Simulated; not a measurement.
# Co2Na2F6, r2SCAN +U: a self-consistent calculation at fixed positions

Program: an electronic-structure code (development build), plane waves with its own PAW datasets. The cell is a known structure type with other elements put in, then strained and with its atoms displaced. It was generated, and needn't be a real material.

## Input

Lengths are in Å, energies in eV and positions fractional. Keys for the starting density, mixing and convergence are left out.

```yaml
crystal:
  lattice:
    - [3.049389, 0.013559, 0.044029]
    - [1.502196, -4.897518, 0.168713]
    - [-0.107462, 0.215779, -7.483724]
  atoms:
    - { symbol: Co, position: [0.007372, 0.002368, 0.993278], spin: 3.0 }
    - { symbol: Co, position: [0.012955, 0.00317, 0.491187], spin: -3.0 }
    - { symbol: Na, position: [0.23116, 0.487556, 0.750894] }
    - { symbol: Na, position: [0.767676, 0.50286, 0.248285] }
    - { symbol: F, position: [0.963721, 0.147372, 0.750603] }
    - { symbol: F, position: [0.060822, 0.853753, 0.242638] }
    - { symbol: F, position: [0.618521, 0.767891, 0.940578] }
    - { symbol: F, position: [0.336065, 0.248594, 0.444071] }
    - { symbol: F, position: [0.36747, 0.254989, 0.04671] }
    - { symbol: F, position: [0.633424, 0.737321, 0.558239] }
kpoints:
  mp_grid: { grid: [6, 4, 3], shift: [0.5, 0.5, 0.5] }
magnetization:
  spin_polarized: true
scf:
  occupations: { method: fermi_dirac }
hamiltonian:
  pseudopotentials: { kind: paw }
  xc: r2scan
  hubbard:
    projectors: all-electron-ortho-atomic
    sites: [{ species: Co, l: d, u_eff: 4.23 }]
basis:
  ecutwfc: 500
```

## Result

- Free energy: -18105.4064 eV per cell, -1810.5406 eV per atom (its zero depends on the PAW datasets)
- Energy extrapolated to zero smearing: -18105.4064 eV per cell
- Valence electrons: 94
- k-points at the start of the run: 36
- Spin: collinear
- Total spin moment of the cell: about 0.0 μB

Electrons near each atom are the smooth valence density's integral over a sphere (radii in Å: Co 1.39, Na 1.40, F 0.96). The spheres may overlap, only waves up to 11 Å⁻¹ are summed, and the values aren't ionic charges. The spin moments are the program's own, from other spheres that don't overlap.

| Atom | Electrons | Spin moment, μB |
|---|---|---|
| Co 1 | 16.84 | 2.60 |
| Co 2 | 16.67 | -2.56 |
| Na 3 | 8.38 | 0.00 |
| Na 4 | 8.35 | 0.00 |
| F 5 | 6.80 | 0.00 |
| F 6 | 6.79 | 0.00 |
| F 7 | 6.81 | 0.06 |
| F 8 | 6.80 | -0.06 |
| F 9 | 6.79 | 0.05 |
| F 10 | 6.76 | -0.05 |

Long-wave Fourier components of the smooth valence density, as its integral over the cell times exp(-iG·r), in electrons:

| h k l | d, Å | Re | Im |
|---|---|---|---|
| 0 0 1 | 7.471 | 0.59 | 0.43 |
| 0 1 0 | 4.898 | 21.8 | -1.05 |
| 0 1 -1 | 4.212 | -1.28 | 0.20 |
| 0 1 1 | 3.990 | 3.16 | 0.03 |
| 0 0 2 | 3.736 | 19.1 | 2.67 |
| 0 1 -2 | 3.058 | 30.6 | -3.75 |
| 1 0 0 | 2.919 | 22.1 | -3.32 |
| 1 1 0 | 2.902 | 14.5 | -3.74 |
| 0 1 2 | 2.889 | 31.8 | 2.35 |
| 1 1 -1 | 2.748 | 2.62 | 3.07 |
| 1 0 -1 | 2.729 | -5.08 | 1.11 |
| 1 0 1 | 2.709 | 3.35 | -0.03 |
| 1 1 1 | 2.665 | -1.52 | 0.75 |
| 0 0 3 | 2.490 | -0.36 | 0.22 |

This state isn't known to be the ground state.
